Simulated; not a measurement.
# Hf2W4, r2SCANh: a self-consistent calculation at fixed positions

Program: an electronic-structure code (development build), plane waves with its own PAW datasets. The cell matches entry 1538989 of the Crystallography Open Database, at 0.994 times its volume per atom.

## Input

Lengths are in Å, energies in eV and positions fractional. Keys for the starting density, mixing and convergence are left out.

```yaml
crystal:
  lattice:
    - [0.0, 3.78295615, 3.78295615]
    - [3.78295615, 0.0, 3.78295615]
    - [3.78295615, 3.78295615, 0.0]
  atoms:
    - { symbol: Hf, position: [0.0, 0.0, 0.0] }
    - { symbol: Hf, position: [0.25, 0.25, 0.25] }
    - { symbol: W, position: [0.625, 0.625, 0.625] }
    - { symbol: W, position: [0.125, 0.625, 0.625] }
    - { symbol: W, position: [0.625, 0.625, 0.125] }
    - { symbol: W, position: [0.625, 0.125, 0.625] }
kpoints:
  mp_grid: { grid: [3, 3, 3], shift: [0, 0, 0] }
magnetization:
  spin_polarized: false
scf:
  occupations: { method: fermi_dirac, width: 0.0935 }
hamiltonian:
  pseudopotentials: { kind: paw }
  xc: r2scanh
basis:
  ecutwfc: 500
```

## Result

The hybrid ran on the mesh above. Its free energy and density were then corrected to a 4×4×4 mesh, by adding the change that an r2SCAN run showed between the two meshes.

- Free energy: -73046.1194 eV per cell, -12174.3532 eV per atom (its zero depends on the PAW datasets)
- Valence electrons: 108
- k-points at the start of the run: 4
- Spin: not polarised

Electrons near each atom are the smooth valence density's integral over a sphere (radii in Å: Hf 1.40, W 1.40). The spheres may overlap, only waves up to 11 Å⁻¹ are summed, and the values aren't ionic charges.

| Atom | Electrons |
|---|---|
| Hf 1 | 23.89 |
| Hf 2 | 23.89 |
| W 3 | 12.71 |
| W 4 | 12.71 |
| W 5 | 12.71 |
| W 6 | 12.71 |

Long-wave Fourier components of the smooth valence density, as its integral over the cell times exp(-iG·r), in electrons:

| h k l | d, Å | Re | Im |
|---|---|---|---|
| 0 0 1 | 4.368 | 6.70 | -6.70 |
| 0 1 0 | 4.368 | 6.70 | -6.70 |
| 1 0 0 | 4.368 | 6.70 | -6.70 |
| 1 1 1 | 4.368 | 6.70 | 6.70 |
| 0 1 -1 | 2.675 | 32.0 | 0.00 |
| 1 0 -1 | 2.675 | 32.0 | 0.00 |
| 1 1 2 | 2.675 | 32.0 | 0.00 |
| 1 2 1 | 2.675 | 32.0 | 0.00 |
| 1 -1 0 | 2.675 | 32.0 | 0.00 |
| 2 1 1 | 2.675 | 32.0 | 0.00 |
| 0 1 2 | 2.281 | 20.8 | 20.8 |
| 0 2 1 | 2.281 | 20.8 | 20.8 |
| 1 0 2 | 2.281 | 20.8 | 20.8 |
| 1 1 -1 | 2.281 | 20.8 | -20.8 |

This state isn't known to be the ground state.
